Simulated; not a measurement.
# Br6C2H2, a composed functional: a self-consistent calculation at fixed positions

Program: an electronic-structure code (development build), plane waves with its own PAW datasets. The cell is disordered. It was generated, and needn't be a real material.

## Input

Lengths are in Å, energies in eV and positions fractional. Keys for the starting density, mixing and convergence are left out.

```yaml
crystal:
  lattice:
    - [7.160776, -0.360407, -1.005091]
    - [0.006007, 6.606063, 0.811252]
    - [0.591452, 0.540748, 5.639153]
  atoms:
    - { symbol: Br, position: [0.344132, 0.583078, 0.882284] }
    - { symbol: Br, position: [0.64342, 0.074622, 0.649932] }
    - { symbol: Br, position: [0.404386, 0.814116, 0.319836] }
    - { symbol: Br, position: [0.992024, 0.811456, 0.551319] }
    - { symbol: Br, position: [0.848018, 0.195265, 0.119212] }
    - { symbol: Br, position: [0.227168, 0.110813, 0.85023] }
    - { symbol: C, position: [0.982293, 0.379494, 0.517697] }
    - { symbol: C, position: [0.664065, 0.522981, 0.597011] }
    - { symbol: H, position: [0.896822, 0.697361, 0.038652] }
    - { symbol: H, position: [0.297454, 0.170648, 0.387284] }
kpoints:
  mp_grid: { grid: [3, 3, 3], shift: [0.0, 0.5, 0.5] }
magnetization:
  spin_polarized: false
scf:
  occupations: { method: fermi_dirac, width: 0.1404 }
  lower_state_search: "off"
hamiltonian:
  pseudopotentials: { kind: paw }
  xc: { exchange: r2scan, correlation: pbesol }
basis:
  ecutwfc: 500
```

## Result

- Free energy: -17309.4923 eV per cell, -1730.9492 eV per atom (its zero depends on the PAW datasets)
- Energy extrapolated to zero smearing: -17309.1699 eV per cell
- Valence electrons: 52
- k-points at the start of the run: 14
- Spin: not polarised

Electrons near each atom are the smooth valence density's integral over a sphere (radii in Å: Br 1.40, C 1.06, H 0.66). The spheres may overlap, only waves up to 11 Å⁻¹ are summed, and the values aren't ionic charges.

| Atom | Electrons |
|---|---|
| Br 1 | 5.82 |
| Br 2 | 5.81 |
| Br 3 | 5.80 |
| Br 4 | 5.79 |
| Br 5 | 5.82 |
| Br 6 | 5.79 |
| C 7 | 2.76 |
| C 8 | 2.75 |
| H 9 | 0.38 |
| H 10 | 0.36 |

Long-wave Fourier components of the smooth valence density, as its integral over the cell times exp(-iG·r), in electrons:

| h k l | d, Å | Re | Im |
|---|---|---|---|
| 1 0 0 | 7.222 | 0.40 | -1.29 |
| 0 1 0 | 6.489 | 5.22 | -0.01 |
| 0 0 1 | 5.561 | -4.98 | 6.96 |
| 1 -1 0 | 4.973 | -5.27 | 4.30 |
| 0 1 1 | 4.752 | 1.05 | -6.16 |
| 1 1 0 | 4.693 | 5.94 | -3.34 |
| 1 0 -1 | 4.463 | -3.34 | -4.41 |
| 1 0 1 | 4.351 | 0.25 | -6.20 |
| 1 -1 -1 | 4.094 | -1.24 | 0.01 |
| 1 1 1 | 3.856 | -1.58 | -3.35 |
| 0 1 -1 | 3.838 | -2.04 | -3.69 |
| 2 0 0 | 3.611 | -1.09 | 5.46 |
| 1 -1 1 | 3.412 | 5.98 | 8.97 |
| 1 1 -1 | 3.366 | 7.93 | 0.59 |

This state isn't known to be the ground state.
